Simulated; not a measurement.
# V2Zr2Si2O3CoNd, r2SCAN: a self-consistent calculation at fixed positions

Program: an electronic-structure code (development build), plane waves with its own PAW datasets. The cell is a stack of two films. It was generated, and needn't be a real material.

## Input

Lengths are in Å, energies in eV and positions fractional. Keys for the starting density, mixing and convergence are left out.

```yaml
crystal:
  lattice:
    - [3.563859, -0.001906, -0.052951]
    - [0.001906, -3.688762, 0.054296]
    - [-0.163707, -0.167865, 11.469905]
  atoms:
    - { symbol: V, position: [0.927041, 0.599172, 0.533875] }
    - { symbol: V, position: [0.444493, 0.105177, 0.527253] }
    - { symbol: Zr, position: [0.927311, 0.099339, 0.318193] }
    - { symbol: Zr, position: [0.436355, 0.59651, 0.142563] }
    - { symbol: Si, position: [0.912274, 0.126168, 0.075925] }
    - { symbol: Si, position: [0.426056, 0.595542, 0.375803] }
    - { symbol: O, position: [0.672087, 0.717584, 0.711716] }
    - { symbol: O, position: [0.168131, 0.224638, 0.707237] }
    - { symbol: O, position: [0.667524, 0.226654, 0.881731] }
    - { symbol: Co, position: [0.670796, 0.222466, 0.717172] }
    - { symbol: Nd, position: [0.182444, 0.731033, 0.882836] }
kpoints:
  mp_grid: { grid: [5, 5, 2], shift: [0.5, 0.5, 0.0] }
magnetization:
  spin_polarized: false
scf:
  occupations: { method: fermi_dirac }
  lower_state_search: standard
hamiltonian:
  pseudopotentials: { kind: paw }
  xc: r2scan
basis:
  ecutwfc: 500
```

## Result

- Free energy: -29686.3875 eV per cell, -2698.7625 eV per atom (its zero depends on the PAW datasets)
- Energy extrapolated to zero smearing: -29686.1450 eV per cell
- Valence electrons: 107
- k-points at the start of the run: 26
- Spin: not polarised

Electrons near each atom are the smooth valence density's integral over a sphere (radii in Å: V 1.40, Zr 1.40, Si 1.40, O 0.95, Co 1.39, Nd 1.40). The spheres may overlap, only waves up to 11 Å⁻¹ are summed, and the values aren't ionic charges.

| Atom | Electrons |
|---|---|
| V 1 | 12.35 |
| V 2 | 12.48 |
| Zr 3 | 10.23 |
| Zr 4 | 10.23 |
| Si 5 | 3.60 |
| Si 6 | 3.97 |
| O 7 | 5.76 |
| O 8 | 5.81 |
| O 9 | 5.69 |
| Co 10 | 18.63 |
| Nd 11 | 11.54 |

Long-wave Fourier components of the smooth valence density, as its integral over the cell times exp(-iG·r), in electrons:

| h k l | d, Å | Re | Im |
|---|---|---|---|
| 0 0 1 | 11.463 | -13.9 | 21.7 |
| 0 0 2 | 5.731 | -8.07 | -5.16 |
| 0 0 3 | 3.821 | -7.49 | -1.87 |
| 0 1 0 | 3.688 | 1.42 | -11.1 |
| 1 0 0 | 3.563 | -6.13 | 10.5 |
| 0 1 1 | 3.541 | 5.93 | 9.33 |
| 0 1 -1 | 3.481 | -14.8 | 6.60 |
| 1 0 -1 | 3.431 | 7.47 | -1.34 |
| 1 0 1 | 3.374 | -11.5 | -12.6 |
| 0 1 2 | 3.143 | -6.03 | 19.1 |
| 1 0 -2 | 3.066 | -0.48 | -20.8 |
| 0 1 -2 | 3.061 | -0.94 | 5.65 |
| 1 0 2 | 2.987 | 6.92 | -0.82 |
| 0 0 4 | 2.866 | 7.12 | 3.31 |

This state isn't known to be the ground state.
